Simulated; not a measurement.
# RhLa, a composed functional: a self-consistent calculation at fixed positions

Program: an electronic-structure code (development build), plane waves with its own PAW datasets. The cell is a known structure type with other elements put in, then strained and with its atoms displaced. It was generated, and needn't be a real material.

## Input

Lengths are in Å, energies in eV and positions fractional. Keys for the starting density, mixing and convergence are left out.

```yaml
crystal:
  lattice:
    - [3.624906, 0.003652, 0.007574]
    - [0.003652, 3.638973, 0.014085]
    - [0.007574, 0.014085, 3.647452]
  atoms:
    - { symbol: Rh, position: [0.523979, 0.560307, 0.53077] }
    - { symbol: La, position: [0.931969, 0.044418, 0.949645] }
kpoints:
  mp_grid: { grid: [5, 5, 5], shift: [0.5, 0.5, 0.0] }
magnetization:
  spin_polarized: false
scf:
  occupations: { method: gaussian, width: 0.023 }
  lower_state_search: "off"
hamiltonian:
  pseudopotentials: { kind: paw }
  xc: { exchange: r2scan, correlation: pbe }
basis:
  ecutwfc: 500
```

## Result

- Free energy: -12679.7247 eV per cell, -6339.8623 eV per atom (its zero depends on the PAW datasets)
- Energy extrapolated to zero smearing: -12679.7243 eV per cell
- Valence electrons: 28
- k-points at the start of the run: 63
- Spin: not polarised

Electrons near each atom are the smooth valence density's integral over a sphere (radii in Å: Rh 1.40, La 1.40). The spheres may overlap, only waves up to 11 Å⁻¹ are summed, and the values aren't ionic charges.

| Atom | Electrons |
|---|---|
| Rh 1 | 16.28 |
| La 2 | 8.32 |

Long-wave Fourier components of the smooth valence density, as its integral over the cell times exp(-iG·r), in electrons:

| h k l | d, Å | Re | Im |
|---|---|---|---|
| 0 0 1 | 3.647 | -7.14 | 4.10 |
| 0 1 0 | 3.639 | -6.48 | 3.16 |
| 1 0 0 | 3.625 | -7.46 | 4.11 |
| 0 1 1 | 2.586 | 10.8 | -4.97 |
| 1 0 1 | 2.576 | 10.9 | -1.19 |
| 1 1 0 | 2.571 | 10.9 | -4.29 |
| 0 1 -1 | 2.566 | 11.5 | -3.33 |
| 1 0 -1 | 2.566 | 12.2 | 0.72 |
| 1 -1 0 | 2.566 | 11.3 | 3.98 |
| 1 1 1 | 2.110 | -3.78 | 5.54 |
| 1 -1 -1 | 2.101 | -4.93 | -2.27 |
| 1 -1 1 | 2.096 | -6.20 | 1.23 |
| 1 1 -1 | 2.093 | -5.03 | 2.06 |
| 0 0 2 | 1.824 | 5.97 | -1.67 |

This state isn't known to be the ground state.
